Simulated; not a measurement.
# Ni6P3, a composed functional: a self-consistent calculation at fixed positions

Program: an electronic-structure code (development build), plane waves with its own PAW datasets. The cell is a known structure type with other elements put in, at an estimated volume. It was generated, and needn't be a real material.

## Input

Lengths are in Å, energies in eV and positions fractional. Keys for the starting density, mixing and convergence are left out.

```yaml
crystal:
  lattice:
    - [2.932638, 5.079474, 0.0]
    - [-2.932638, 5.079474, 0.0]
    - [0.0, 0.0, 3.456789]
  atoms:
    - { symbol: Ni, position: [0.25683, 0.74317, 0.0] }
    - { symbol: Ni, position: [0.74317, 0.0, 0.0] }
    - { symbol: Ni, position: [0.0, 0.25683, 0.0] }
    - { symbol: Ni, position: [0.59461, 0.40539, 0.5] }
    - { symbol: Ni, position: [0.40539, 0.0, 0.5] }
    - { symbol: Ni, position: [0.0, 0.59461, 0.5] }
    - { symbol: P, position: [0.33333, 0.33334, 0.0] }
    - { symbol: P, position: [0.66667, 0.66666, 0.0] }
    - { symbol: P, position: [0.0, 0.0, 0.5] }
kpoints:
  mp_grid: { grid: [2, 2, 3], shift: [0, 0, 0] }
magnetization:
  spin_polarized: false
scf:
  occupations: { method: fermi_dirac }
hamiltonian:
  pseudopotentials: { kind: paw }
  xc:
    exchange: pbe
    correlation: pbe
    exx: { coeff: 0.27, omega: 0.268 }
basis:
  ecutwfc: 420
```

## Result

The hybrid ran on the mesh above. Its free energy and density were then corrected to a 4×4×5 mesh, by adding the change that a PBE run showed between the two meshes.

- Free energy: -37298.2694 eV per cell, -4144.2522 eV per atom (its zero depends on the PAW datasets)
- Valence electrons: 123
- k-points at the start of the run: 4
- Spin: not polarised

Electrons near each atom are the smooth valence density's integral over a sphere (radii in Å: Ni 1.38, P 1.39). The spheres may overlap, only waves up to 11 Å⁻¹ are summed, and the values aren't ionic charges.

| Atom | Electrons |
|---|---|
| Ni 1 | 18.35 |
| Ni 2 | 18.35 |
| Ni 3 | 18.35 |
| Ni 4 | 17.85 |
| Ni 5 | 17.85 |
| Ni 6 | 17.85 |
| P 7 | 5.05 |
| P 8 | 5.05 |
| P 9 | 5.15 |

Long-wave Fourier components of the smooth valence density, as its integral over the cell times exp(-iG·r), in electrons:

| h k l | d, Å | Re | Im |
|---|---|---|---|
| 0 1 0 | 5.080 | 4.16 | 0.00 |
| 1 0 0 | 5.080 | 4.16 | 0.00 |
| 1 1 0 | 5.080 | 4.16 | 0.00 |
| 0 0 1 | 3.457 | 2.28 | 0.00 |
| 1 -1 0 | 2.933 | -27.1 | 0.51 |
| 1 2 0 | 2.933 | -27.1 | 0.51 |
| 2 1 0 | 2.933 | -27.1 | -0.51 |
| 0 1 1 | 2.858 | 17.9 | 0.00 |
| 0 1 -1 | 2.858 | 17.9 | 0.00 |
| 1 0 1 | 2.858 | 17.9 | 0.00 |
| 1 0 -1 | 2.858 | 17.9 | 0.00 |
| 1 1 1 | 2.858 | 17.9 | 0.00 |
| 1 1 -1 | 2.858 | 17.9 | 0.00 |
| 0 2 0 | 2.540 | 9.37 | 0.00 |

This state isn't known to be the ground state.
